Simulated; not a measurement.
# C3NH7, r2SCAN: a self-consistent calculation at fixed positions

Program: an electronic-structure code (development build), plane waves with its own PAW datasets. The system is an isolated atom, molecule or cluster in a periodic box.

## Input

Lengths are in Å, energies in eV and positions fractional. Keys for the starting density, mixing and convergence are left out.

```yaml
crystal:
  lattice:
    - [10.924454, 0.0, 0.0]
    - [0.0, 9.497152, 0.0]
    - [0.0, 0.0, 11.066868]
  atoms:
    - { symbol: C, position: [0.390761415, 0.564254293, 0.411794285] }
    - { symbol: "N", position: [0.512471869, 0.600087698, 0.433900492] }
    - { symbol: C, position: [0.579425962, 0.560972106, 0.521767472] }
    - { symbol: C, position: [0.524021068, 0.464936104, 0.605461758] }
    - { symbol: H, position: [0.375911869, 0.450671331, 0.435588023] }
    - { symbol: H, position: [0.326564447, 0.62435706, 0.468875226] }
    - { symbol: H, position: [0.378967553, 0.577758455, 0.322362028] }
    - { symbol: H, position: [0.673435553, 0.594296958, 0.530379744] }
    - { symbol: H, position: [0.594921565, 0.425190222, 0.677637972] }
    - { symbol: H, position: [0.454120534, 0.516064542, 0.651354265] }
    - { symbol: H, position: [0.492490076, 0.37564294, 0.571018248] }
kpoints:
  mp_grid: { grid: [1, 1, 1], shift: [0.0, 0.0, 0.0] }
magnetization:
  spin_polarized: false
scf:
  occupations: { method: fermi_dirac }
  lower_state_search: "off"
hamiltonian:
  pseudopotentials: { kind: paw }
  xc: r2scan
basis:
  ecutwfc: 500
```

## Result

- Free energy: -1251.0951 eV per cell, -113.7359 eV per atom (its zero depends on the PAW datasets)
- Energy extrapolated to zero smearing: -1251.0951 eV per cell
- Valence electrons: 24
- k-points at the start of the run: 1
- Spin: not polarised

Electrons near each atom are the smooth valence density's integral over a sphere (radii in Å: C 1.06, N 1.02, H 0.66). The spheres may overlap, only waves up to 11 Å⁻¹ are summed, and the values aren't ionic charges.

| Atom | Electrons |
|---|---|
| C 1 | 4.89 |
| N 2 | 5.54 |
| C 3 | 4.96 |
| C 4 | 4.87 |
| H 5 | 0.85 |
| H 6 | 0.86 |
| H 7 | 1.00 |
| H 8 | 0.89 |
| H 9 | 0.79 |
| H 10 | 0.94 |
| H 11 | 1.01 |

Long-wave Fourier components of the smooth valence density, as its integral over the cell times exp(-iG·r), in electrons:

| h k l | d, Å | Re | Im |
|---|---|---|---|
| 0 0 1 | 11.067 | -19.6 | -0.42 |
| 1 0 0 | 10.925 | -20.0 | -0.69 |
| 0 1 0 | 9.497 | -20.2 | 5.34 |
| 1 0 1 | 7.775 | 13.3 | 0.15 |
| 1 0 -1 | 7.775 | 19.3 | 0.43 |
| 0 1 1 | 7.207 | 19.6 | -4.87 |
| 0 1 -1 | 7.207 | 13.3 | -4.85 |
| 1 1 0 | 7.167 | 17.4 | -3.53 |
| 1 -1 0 | 7.167 | 16.3 | 4.67 |
| 1 1 1 | 6.016 | -14.0 | 3.49 |
| 1 1 -1 | 6.016 | -13.7 | 3.59 |
| 1 -1 1 | 6.016 | -8.22 | -3.00 |
| 1 -1 -1 | 6.016 | -18.9 | -4.95 |
| 0 0 2 | 5.533 | 9.92 | 1.43 |

This state isn't known to be the ground state.
